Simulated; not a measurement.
# BaTiO3, PBE: a self-consistent calculation at fixed positions

Program: an electronic-structure code (development build), plane waves with its own PAW datasets. The cell matches entry 9014627 of the Crystallography Open Database, at 1.030 times its volume per atom.

## Input

Lengths are in Å, energies in eV and positions fractional. Keys for the starting density, mixing and convergence are left out.

```yaml
crystal:
  lattice:
    - [-4.01963, 0.0, 0.0]
    - [0.0, -2.863302, 2.873097]
    - [0.0, 2.863302, 2.873097]
  atoms:
    - { symbol: Ba, position: [0.0, 0.0, 0.0] }
    - { symbol: Ti, position: [0.5, 0.5143, 0.5143] }
    - { symbol: O, position: [0.0, 0.489, 0.489] }
    - { symbol: O, position: [0.5, 0.99223, 0.50443] }
    - { symbol: O, position: [0.5, 0.50443, 0.99223] }
kpoints:
  mp_grid: { grid: [5, 5, 5], shift: [0.5, 0.0, 0.0] }
magnetization:
  spin_polarized: false
scf:
  occupations: { method: methfessel_paxton, width: 0.0939 }
  lower_state_search: "off"
hamiltonian:
  pseudopotentials: { kind: paw }
  xc: pbe
basis:
  ecutwfc: 420
```

## Result

- Free energy: -10159.5722 eV per cell, -2031.9144 eV per atom (its zero depends on the PAW datasets)
- Energy extrapolated to zero smearing: -10159.5722 eV per cell
- Valence electrons: 40
- k-points at the start of the run: 27
- Spin: not polarised

Electrons near each atom are the smooth valence density's integral over a sphere (radii in Å: Ba 1.40, Ti 1.40, O 0.95). The spheres may overlap, only waves up to 11 Å⁻¹ are summed, and the values aren't ionic charges.

| Atom | Electrons |
|---|---|
| Ba 1 | 7.43 |
| Ti 2 | 11.59 |
| O 3 | 5.68 |
| O 4 | 5.68 |
| O 5 | 5.68 |

Long-wave Fourier components of the smooth valence density, as its integral over the cell times exp(-iG·r), in electrons:

| h k l | d, Å | Re | Im |
|---|---|---|---|
| 0 0 1 | 4.056 | -8.49 | 0.83 |
| 0 1 0 | 4.056 | -8.49 | 0.83 |
| 1 0 0 | 4.020 | -8.52 | 0.00 |
| 0 1 1 | 2.873 | 5.52 | -0.85 |
| 0 1 -1 | 2.863 | 5.67 | 0.00 |
| 1 0 1 | 2.855 | 5.60 | -1.27 |
| 1 0 -1 | 2.855 | 5.60 | 1.27 |
| 1 1 0 | 2.855 | 5.60 | -1.27 |
| 1 -1 0 | 2.855 | 5.60 | 1.27 |
| 1 1 1 | 2.337 | 7.22 | 1.72 |
| 1 -1 -1 | 2.337 | 7.22 | -1.72 |
| 1 1 -1 | 2.332 | 7.11 | 0.00 |
| 1 -1 1 | 2.332 | 7.11 | 0.00 |
| 0 0 2 | 2.028 | 15.0 | -0.29 |

This state isn't known to be the ground state.
